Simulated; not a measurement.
# Ba4Sb3MgZn2, r2SCAN: a self-consistent calculation at fixed positions

Program: an electronic-structure code (development build), plane waves with its own PAW datasets. The cell is a crystal's, with a point defect. It was generated, and needn't be a real material.

## Input

Lengths are in Å, energies in eV and positions fractional. Keys for the starting density, mixing and convergence are left out.

```yaml
crystal:
  lattice:
    - [0.002474, 0.016293, 6.848323]
    - [7.031217, -3.615099, 3.418255]
    - [6.967616, 3.494977, -3.413231]
  atoms:
    - { symbol: Ba, position: [0.27505, 0.082875, 0.655525] }
    - { symbol: Ba, position: [0.699832, 0.919073, 0.351973] }
    - { symbol: Ba, position: [0.220377, 0.641787, 0.088319] }
    - { symbol: Ba, position: [0.810518, 0.349061, 0.958043] }
    - { symbol: Sb, position: [0.298533, 0.839004, 0.404178] }
    - { symbol: Sb, position: [0.7107, 0.189979, 0.600143] }
    - { symbol: Sb, position: [0.203648, 0.416076, 0.844127] }
    - { symbol: Mg, position: [0.728445, 0.628605, 0.132466] }
    - { symbol: Zn, position: [0.292382, 0.439703, 0.518925] }
    - { symbol: Zn, position: [0.767354, 0.49114, 0.498224] }
kpoints:
  mp_grid: { grid: [4, 3, 3], shift: [0.5, 0.0, 0.5] }
magnetization:
  spin_polarized: false
scf:
  occupations: { method: fermi_dirac }
  lower_state_search: "off"
hamiltonian:
  pseudopotentials: { kind: paw }
  xc: r2scan
basis:
  ecutwfc: 500
```

## Result

- Free energy: -51938.8674 eV per cell, -5193.8867 eV per atom (its zero depends on the PAW datasets)
- Energy extrapolated to zero smearing: -51938.7829 eV per cell
- Valence electrons: 119
- k-points at the start of the run: 18
- Spin: not polarised

Electrons near each atom are the smooth valence density's integral over a sphere (radii in Å: Ba 1.40, Sb 1.40, Mg 1.40, Zn 1.40). The spheres may overlap, only waves up to 11 Å⁻¹ are summed, and the values aren't ionic charges.

| Atom | Electrons |
|---|---|
| Ba 1 | 7.41 |
| Ba 2 | 7.38 |
| Ba 3 | 7.41 |
| Ba 4 | 7.37 |
| Sb 5 | 13.18 |
| Sb 6 | 13.30 |
| Sb 7 | 13.20 |
| Mg 8 | 8.96 |
| Zn 9 | 11.27 |
| Zn 10 | 11.25 |

Long-wave Fourier components of the smooth valence density, as its integral over the cell times exp(-iG·r), in electrons:

| h k l | d, Å | Re | Im |
|---|---|---|---|
| 0 1 1 | 6.999 | 20.2 | -0.71 |
| 0 1 0 | 6.395 | -22.9 | -6.08 |
| 0 0 1 | 6.306 | -25.0 | 3.96 |
| 1 1 0 | 6.153 | 0.88 | -1.77 |
| 1 0 -1 | 6.150 | 4.73 | -5.96 |
| 1 0 0 | 4.949 | -5.30 | -3.47 |
| 1 1 -1 | 4.926 | 1.61 | 4.46 |
| 1 -1 -1 | 4.063 | 15.0 | 6.90 |
| 1 2 0 | 4.052 | 23.3 | -5.17 |
| 1 1 1 | 4.019 | -20.7 | -1.50 |
| 1 0 -2 | 4.005 | -20.2 | 2.33 |
| 0 2 1 | 3.934 | -10.2 | -6.12 |
| 0 1 2 | 3.873 | -24.8 | -2.29 |
| 1 2 1 | 3.857 | -2.54 | 6.01 |

This state isn't known to be the ground state.
